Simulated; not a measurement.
# LuKS2, r2SCAN: a self-consistent calculation at fixed positions

Program: an electronic-structure code (development build), plane waves with its own PAW datasets. The cell is strained, with displaced atoms. It was generated, and needn't be a real material.

## Input

Lengths are in Å, energies in eV and positions fractional. Keys for the starting density, mixing and convergence are left out.

```yaml
crystal:
  lattice:
    - [3.844913, 0.022804, -0.022316]
    - [-1.902708, 3.2132, -0.007818]
    - [-1.957071, 1.023015, 7.291282]
  atoms:
    - { symbol: Lu, position: [0.459818, 0.465592, 0.489788] }
    - { symbol: K, position: [0.898412, 0.895473, 0.029534] }
    - { symbol: S, position: [0.256492, 0.723637, 0.716117] }
    - { symbol: S, position: [0.706638, 0.150798, 0.315761] }
kpoints:
  mp_grid: { grid: [6, 6, 3], shift: [0.0, 0.5, 0.5] }
magnetization:
  spin_polarized: false
scf:
  occupations: { method: fermi_dirac }
  lower_state_search: "off"
hamiltonian:
  pseudopotentials: { kind: paw }
  xc: r2scan
basis:
  ecutwfc: 500
```

## Result

- Free energy: -18105.6046 eV per cell, -4526.4012 eV per atom (its zero depends on the PAW datasets)
- Energy extrapolated to zero smearing: -18105.6046 eV per cell
- Valence electrons: 46
- k-points at the start of the run: 54
- Spin: not polarised

Electrons near each atom are the smooth valence density's integral over a sphere (radii in Å: Lu 1.40, K 1.40, S 1.32). The spheres may overlap, only waves up to 11 Å⁻¹ are summed, and the values aren't ionic charges.

| Atom | Electrons |
|---|---|
| Lu 1 | 23.04 |
| K 2 | 7.90 |
| S 3 | 5.43 |
| S 4 | 5.64 |

Long-wave Fourier components of the smooth valence density, as its integral over the cell times exp(-iG·r), in electrons:

| h k l | d, Å | Re | Im |
|---|---|---|---|
| 0 0 1 | 7.286 | -18.5 | -2.51 |
| 0 0 2 | 3.643 | 18.5 | 1.46 |
| 1 0 0 | 3.275 | -14.1 | -1.34 |
| 1 -1 -1 | 3.250 | -11.1 | 1.10 |
| 0 1 0 | 3.195 | -11.8 | -0.02 |
| 1 0 -1 | 3.190 | 15.9 | 6.10 |
| 1 -1 0 | 3.143 | 17.3 | 2.17 |
| 0 1 1 | 3.083 | 16.0 | 5.53 |
| 1 -1 -2 | 2.820 | 25.1 | -0.20 |
| 1 0 1 | 2.818 | 24.9 | 7.33 |
| 0 1 -1 | 2.791 | 22.9 | 7.95 |
| 1 0 -2 | 2.664 | -10.6 | 2.74 |
| 1 -1 1 | 2.621 | -9.94 | -3.06 |
| 0 1 2 | 2.581 | -9.05 | -3.74 |

This state isn't known to be the ground state.
